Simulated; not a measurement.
# InAg2Ce, a composed functional: a self-consistent calculation at fixed positions

Program: an electronic-structure code (development build), plane waves with its own PAW datasets. The cell matches entry 1509773 of the Crystallography Open Database, at 1.001 times its volume per atom.

## Input

Lengths are in Å, energies in eV and positions fractional. Keys for the starting density, mixing and convergence are left out.

```yaml
crystal:
  lattice:
    - [0.0, 3.554783, 3.554783]
    - [3.554783, 0.0, 3.554783]
    - [3.554783, 3.554783, 0.0]
  atoms:
    - { symbol: In, position: [0.5, 0.5, 0.5] }
    - { symbol: Ag, position: [0.25, 0.25, 0.25] }
    - { symbol: Ag, position: [0.75, 0.75, 0.75] }
    - { symbol: Ce, position: [0.0, 0.0, 0.0] }
kpoints:
  mp_grid: { grid: [3, 3, 3], shift: [0, 0, 0] }
magnetization:
  spin_polarized: false
scf:
  occupations: { method: fermi_dirac }
hamiltonian:
  pseudopotentials: { kind: paw }
  xc:
    exchange: pbe
    correlation: pbe
    exx: [{ coeff: 0.189, omega: 0.757 }, { coeff: 0.078 }]
basis:
  ecutwfc: 420
```

## Result

The hybrid ran on the mesh above. Its free energy and density were then corrected to a 5×5×5 mesh, by adding the change that a PBE run showed between the two meshes.

- Free energy: -27364.4339 eV per cell, -6841.1085 eV per atom (its zero depends on the PAW datasets)
- Valence electrons: 63
- k-points at the start of the run: 4
- Spin: not polarised

Electrons near each atom are the smooth valence density's integral over a sphere (radii in Å: In 1.40, Ag 1.40, Ce 1.40). The spheres may overlap, only waves up to 11 Å⁻¹ are summed, and the values aren't ionic charges.

| Atom | Electrons |
|---|---|
| In 1 | 11.43 |
| Ag 2 | 18.12 |
| Ag 3 | 18.12 |
| Ce 4 | 9.26 |

Long-wave Fourier components of the smooth valence density, as its integral over the cell times exp(-iG·r), in electrons:

| h k l | d, Å | Re | Im |
|---|---|---|---|
| 1 1 1 | 4.105 | -2.66 | 0.00 |
| 0 0 1 | 4.105 | -2.66 | 0.00 |
| 0 1 0 | 4.105 | -2.66 | 0.00 |
| 1 0 0 | 4.105 | -2.66 | 0.00 |
| 0 1 1 | 3.555 | -13.8 | 0.00 |
| 1 0 1 | 3.555 | -13.8 | 0.00 |
| 1 1 0 | 3.555 | -13.8 | 0.00 |
| 0 1 -1 | 2.514 | 31.1 | 0.00 |
| 1 0 -1 | 2.514 | 31.1 | 0.00 |
| 1 1 2 | 2.514 | 31.1 | 0.00 |
| 1 2 1 | 2.514 | 31.1 | 0.00 |
| 1 -1 0 | 2.514 | 31.1 | 0.00 |
| 2 1 1 | 2.514 | 31.1 | 0.00 |
| 0 1 2 | 2.144 | -3.26 | 0.00 |

This state isn't known to be the ground state.
